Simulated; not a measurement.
# Se4Cm2, HSE06: a self-consistent calculation at fixed positions

Program: an electronic-structure code (development build), plane waves with its own PAW datasets. The cell is strained, with displaced atoms. It was generated, and needn't be a real material.

## Input

Lengths are in Å, energies in eV and positions fractional. Keys for the starting density, mixing and convergence are left out.

```yaml
crystal:
  lattice:
    - [4.075469, -0.039856, 0.012597]
    - [-0.039856, 4.050184, -0.016192]
    - [0.025739, -0.033084, 8.219637]
  atoms:
    - { symbol: Se, position: [0.995067, 0.964347, 0.001692] }
    - { symbol: Se, position: [0.52271, 0.475572, 0.995314] }
    - { symbol: Se, position: [0.501083, 0.983183, 0.627745] }
    - { symbol: Se, position: [0.002072, 0.499164, 0.372796] }
    - { symbol: Cm, position: [0.468496, 0.004548, 0.281437], spin: 7.0 }
    - { symbol: Cm, position: [0.012017, 0.509104, 0.701191], spin: 7.0 }
kpoints:
  mp_grid: { grid: [3, 3, 1], shift: [0, 0, 0] }
magnetization:
  spin_polarized: true
scf:
  occupations: { method: methfessel_paxton, width: 0.0817 }
hamiltonian:
  pseudopotentials: { kind: paw }
  xc: hse06
basis:
  ecutwfc: 420
```

## Result

The hybrid ran on the mesh above. Its free energy and density were then corrected to a 5×5×3 mesh, by adding the change that a PBE run showed between the two meshes.

- Free energy: -54275.6292 eV per cell, -9045.9382 eV per atom (its zero depends on the PAW datasets)
- Valence electrons: 100
- k-points at the start of the run: 5
- Spin: collinear
- Total spin moment of the cell: about 13.9 μB

Electrons near each atom are the smooth valence density's integral over a sphere (radii in Å: Se 1.40, Cm 1.40). The spheres may overlap, only waves up to 11 Å⁻¹ are summed, and the values aren't ionic charges. The spin moments are the program's own, from other spheres that don't overlap.

| Atom | Electrons | Spin moment, μB |
|---|---|---|
| Se 1 | 14.97 | -0.06 |
| Se 2 | 14.97 | -0.06 |
| Se 3 | 15.27 | -0.03 |
| Se 4 | 15.30 | -0.03 |
| Cm 5 | 15.31 | 6.79 |
| Cm 6 | 15.34 | 6.70 |

Long-wave Fourier components of the smooth valence density, as its integral over the cell times exp(-iG·r), in electrons:

| h k l | d, Å | Re | Im |
|---|---|---|---|
| 0 0 1 | 8.219 | 1.05 | -0.12 |
| 0 0 2 | 4.110 | 3.34 | -1.88 |
| 1 0 0 | 4.075 | 0.32 | -1.25 |
| 0 1 0 | 4.050 | -0.22 | 2.52 |
| 1 0 1 | 3.660 | -2.75 | 6.47 |
| 0 1 -1 | 3.644 | 2.97 | 4.68 |
| 1 0 -1 | 3.642 | 0.46 | -0.74 |
| 0 1 1 | 3.621 | -0.72 | -4.93 |
| 1 0 2 | 2.902 | 1.45 | 15.9 |
| 1 -1 0 | 2.901 | -19.0 | -5.66 |
| 0 1 -2 | 2.896 | -2.91 | 13.8 |
| 1 0 -2 | 2.885 | 0.59 | -7.71 |
| 0 1 2 | 2.873 | 0.56 | -12.8 |
| 1 1 0 | 2.845 | -18.3 | 1.48 |

This state isn't known to be the ground state. An open f shell has many self-consistent states, and a run often ends in a higher one.
